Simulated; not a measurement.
# La2S2O2Cd2, r2SCAN: a self-consistent calculation at fixed positions

Program: an electronic-structure code (development build), plane waves with its own PAW datasets. The cell is a known structure type with other elements put in, at an estimated volume. It was generated, and needn't be a real material.

## Input

Lengths are in Å, energies in eV and positions fractional. Keys for the starting density, mixing and convergence are left out.

```yaml
crystal:
  lattice:
    - [4.170581, 0.0, 0.0]
    - [0.0, 4.170581, 0.0]
    - [0.0, 0.0, 9.293821]
  atoms:
    - { symbol: La, position: [0.25, 0.25, 0.13612] }
    - { symbol: La, position: [0.75, 0.75, 0.86388] }
    - { symbol: S, position: [0.25, 0.25, 0.69432] }
    - { symbol: S, position: [0.75, 0.75, 0.30568] }
    - { symbol: O, position: [0.75, 0.25, 0.0] }
    - { symbol: O, position: [0.25, 0.75, 0.0] }
    - { symbol: Cd, position: [0.75, 0.25, 0.5] }
    - { symbol: Cd, position: [0.25, 0.75, 0.5] }
kpoints:
  mp_grid: { grid: [4, 4, 2], shift: [0.0, 0.0, 0.5] }
magnetization:
  spin_polarized: false
scf:
  occupations: { method: fermi_dirac }
  lower_state_search: "off"
hamiltonian:
  pseudopotentials: { kind: paw }
  xc: r2scan
basis:
  ecutwfc: 500
```

## Result

- Free energy: -32025.4977 eV per cell, -4003.1872 eV per atom (its zero depends on the PAW datasets)
- Energy extrapolated to zero smearing: -32025.4431 eV per cell
- Valence electrons: 86
- k-points at the start of the run: 6
- Spin: not polarised

Electrons near each atom are the smooth valence density's integral over a sphere (radii in Å: La 1.40, S 1.32, O 0.95, Cd 1.40). The spheres may overlap, only waves up to 11 Å⁻¹ are summed, and the values aren't ionic charges.

| Atom | Electrons |
|---|---|
| La 1 | 8.16 |
| La 2 | 8.16 |
| S 3 | 5.33 |
| S 4 | 5.33 |
| O 5 | 5.70 |
| O 6 | 5.70 |
| Cd 7 | 18.75 |
| Cd 8 | 18.75 |

Long-wave Fourier components of the smooth valence density, as its integral over the cell times exp(-iG·r), in electrons:

| h k l | d, Å | Re | Im |
|---|---|---|---|
| 0 0 1 | 9.294 | -17.3 | 0.00 |
| 0 0 2 | 4.647 | 35.8 | 0.00 |
| 0 1 1 | 3.805 | -1.44 | 0.00 |
| 0 1 -1 | 3.805 | 1.44 | 0.00 |
| 1 0 1 | 3.805 | -1.44 | 0.00 |
| 1 0 -1 | 3.805 | 1.44 | 0.00 |
| 0 1 2 | 3.104 | -12.1 | 0.00 |
| 0 1 -2 | 3.104 | 12.1 | 0.00 |
| 1 0 2 | 3.104 | -12.1 | 0.00 |
| 1 0 -2 | 3.104 | 12.1 | 0.00 |
| 0 0 3 | 3.098 | -20.4 | 0.00 |
| 1 1 0 | 2.949 | 22.7 | 0.00 |
| 1 -1 0 | 2.949 | -22.7 | 0.00 |
| 1 1 1 | 2.811 | -20.0 | 0.00 |

This state isn't known to be the ground state.
